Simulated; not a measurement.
# Bi2Rb2F12, r2SCAN: a self-consistent calculation at fixed positions

Program: an electronic-structure code (development build), plane waves with its own PAW datasets. The cell is a slab in vacuum. It was generated, and needn't be a real material.

## Input

Lengths are in Å, energies in eV and positions fractional. Keys for the starting density, mixing and convergence are left out.

```yaml
crystal:
  lattice:
    - [7.065858, 0.0, 0.0]
    - [-0.829239, 5.079553, 0.0]
    - [0.0, 0.0, 23.71572328]
  atoms:
    - { symbol: Bi, position: [0.098863, 0.006315, 0.37041439] }
    - { symbol: Bi, position: [0.613667, 0.99069, 0.52887211] }
    - { symbol: Rb, position: [0.598126, 0.480337, 0.37090227] }
    - { symbol: Rb, position: [0.125348, 0.481528, 0.53127007] }
    - { symbol: F, position: [0.56132, 0.692643, 0.47851573] }
    - { symbol: F, position: [0.063534, 0.675774, 0.64158799] }
    - { symbol: F, position: [0.855109, 0.10513, 0.35841201] }
    - { symbol: F, position: [0.363091, 0.078261, 0.51956383] }
    - { symbol: F, position: [0.010044, 0.771736, 0.4343323] }
    - { symbol: F, position: [0.52354, 0.757266, 0.5939568] }
    - { symbol: F, position: [0.158077, 0.265232, 0.42051757] }
    - { symbol: F, position: [0.662003, 0.259312, 0.58386006] }
    - { symbol: F, position: [0.344338, 0.884938, 0.38523523] }
    - { symbol: F, position: [0.849792, 0.869432, 0.54026741] }
    - { symbol: F, position: [0.699883, 0.195189, 0.46610173] }
    - { symbol: F, position: [0.218855, 0.188343, 0.631261] }
kpoints:
  mp_grid: { grid: [3, 4, 1], shift: [0.5, 0.0, 0.0] }
magnetization:
  spin_polarized: false
scf:
  occupations: { method: fermi_dirac }
  lower_state_search: "off"
hamiltonian:
  pseudopotentials: { kind: paw }
  xc: r2scan
efield:
  axis: 3
  dipole_correction: true
basis:
  ecutwfc: 500
```

## Result

- Free energy: -41088.1933 eV per cell, -2568.0121 eV per atom (its zero depends on the PAW datasets)
- Energy extrapolated to zero smearing: -41087.9815 eV per cell
- Valence electrons: 132
- k-points at the start of the run: 7
- Spin: not polarised

Electrons near each atom are the smooth valence density's integral over a sphere (radii in Å: Bi 1.40, Rb 1.40, F 0.96). The spheres may overlap, only waves up to 11 Å⁻¹ are summed, and the values aren't ionic charges.

| Atom | Electrons |
|---|---|
| Bi 1 | 13.79 |
| Bi 2 | 14.00 |
| Rb 3 | 7.44 |
| Rb 4 | 7.44 |
| F 5 | 6.78 |
| F 6 | 6.33 |
| F 7 | 6.82 |
| F 8 | 6.78 |
| F 9 | 6.75 |
| F 10 | 6.68 |
| F 11 | 6.88 |
| F 12 | 6.75 |
| F 13 | 6.77 |
| F 14 | 6.78 |
| F 15 | 6.82 |
| F 16 | 6.33 |

Long-wave Fourier components of the smooth valence density, as its integral over the cell times exp(-iG·r), in electrons:

| h k l | d, Å | Re | Im |
|---|---|---|---|
| 0 0 1 | 23.716 | -110 | -10.6 |
| 0 0 2 | 11.858 | 57.5 | 12.4 |
| 0 0 3 | 7.905 | -4.72 | -3.53 |
| 1 0 0 | 6.973 | -0.75 | 0.42 |
| 1 0 1 | 6.690 | 3.93 | -10.4 |
| 1 0 -1 | 6.690 | 5.59 | 3.75 |
| 1 0 2 | 6.011 | -9.07 | 22.4 |
| 1 0 -2 | 6.011 | -17.5 | -2.24 |
| 0 0 4 | 5.929 | -22.1 | -10.2 |
| 1 0 3 | 5.230 | 9.32 | -30.3 |
| 1 0 -3 | 5.230 | 28.7 | -1.62 |
| 0 1 0 | 5.080 | 29.6 | 0.51 |
| 0 1 1 | 4.967 | -28.0 | -10.1 |
| 0 1 -1 | 4.967 | -21.3 | 7.97 |

This state isn't known to be the ground state.
